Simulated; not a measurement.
# Cu2Mg2O6, revPBE: a self-consistent calculation at fixed positions

Program: an electronic-structure code (development build), plane waves with its own PAW datasets. The cell is a known structure type with other elements put in, at an estimated volume. It was generated, and needn't be a real material.

## Input

Lengths are in Å, energies in eV and positions fractional. Keys for the starting density, mixing and convergence are left out.

```yaml
crystal:
  lattice:
    - [5.21214472, 0.0, 0.0]
    - [2.60607236, -4.93434752, 0.0]
    - [0.0, 0.0, -5.16091942]
  atoms:
    - { symbol: Cu, position: [0.3263, 0.3474, 0.0] }
    - { symbol: Cu, position: [0.6737, 0.6526, 0.0] }
    - { symbol: Mg, position: [0.1887, 0.6226, 0.5] }
    - { symbol: Mg, position: [0.8113, 0.3774, 0.5] }
    - { symbol: O, position: [0.5, 0.5, 0.752] }
    - { symbol: O, position: [0.0, 0.5, 0.248] }
    - { symbol: O, position: [0.5, 0.5, 0.248] }
    - { symbol: O, position: [0.0, 0.5, 0.752] }
    - { symbol: O, position: [0.0, 0.0, 0.5] }
    - { symbol: O, position: [0.5, 0.0, 0.0] }
kpoints:
  mp_grid: { grid: [4, 4, 4], shift: [0.0, 0.0, 0.0] }
magnetization:
  spin_polarized: false
scf:
  occupations: { method: tetrahedron }
  lower_state_search: "off"
hamiltonian:
  pseudopotentials: { kind: paw }
  xc: revpbe
basis:
  ecutwfc: 420
```

## Result

- Free energy: -20514.5484 eV per cell, -2051.4548 eV per atom (its zero depends on the PAW datasets)
- Valence electrons: 94
- k-points at the start of the run: 21
- Spin: not polarised

Electrons near each atom are the smooth valence density's integral over a sphere (radii in Å: Cu 1.40, Mg 1.40, O 0.95). The spheres may overlap, only waves up to 11 Å⁻¹ are summed, and the values aren't ionic charges.

| Atom | Electrons |
|---|---|
| Cu 1 | 19.55 |
| Cu 2 | 19.55 |
| Mg 3 | 10.51 |
| Mg 4 | 10.51 |
| O 5 | 5.67 |
| O 6 | 5.67 |
| O 7 | 5.67 |
| O 8 | 5.67 |
| O 9 | 5.53 |
| O 10 | 5.67 |

Long-wave Fourier components of the smooth valence density, as its integral over the cell times exp(-iG·r), in electrons:

| h k l | d, Å | Re | Im |
|---|---|---|---|
| 0 0 1 | 5.161 | 16.9 | 0.00 |
| 0 1 0 | 4.934 | -42.2 | 0.00 |
| 1 0 0 | 4.609 | -8.83 | 0.00 |
| 1 1 0 | 4.609 | -8.83 | 0.00 |
| 0 1 1 | 3.567 | -6.98 | 0.00 |
| 0 1 -1 | 3.567 | -6.98 | 0.00 |
| 1 0 1 | 3.438 | -29.3 | 0.00 |
| 1 0 -1 | 3.438 | -29.3 | 0.00 |
| 1 1 1 | 3.438 | -29.3 | 0.00 |
| 1 1 -1 | 3.438 | -29.3 | 0.00 |
| 1 2 0 | 2.782 | 14.7 | 0.00 |
| 1 -1 0 | 2.782 | 14.7 | 0.00 |
| 2 1 0 | 2.606 | 31.9 | 0.00 |
| 0 0 2 | 2.580 | 31.7 | 0.00 |

This state isn't known to be the ground state.
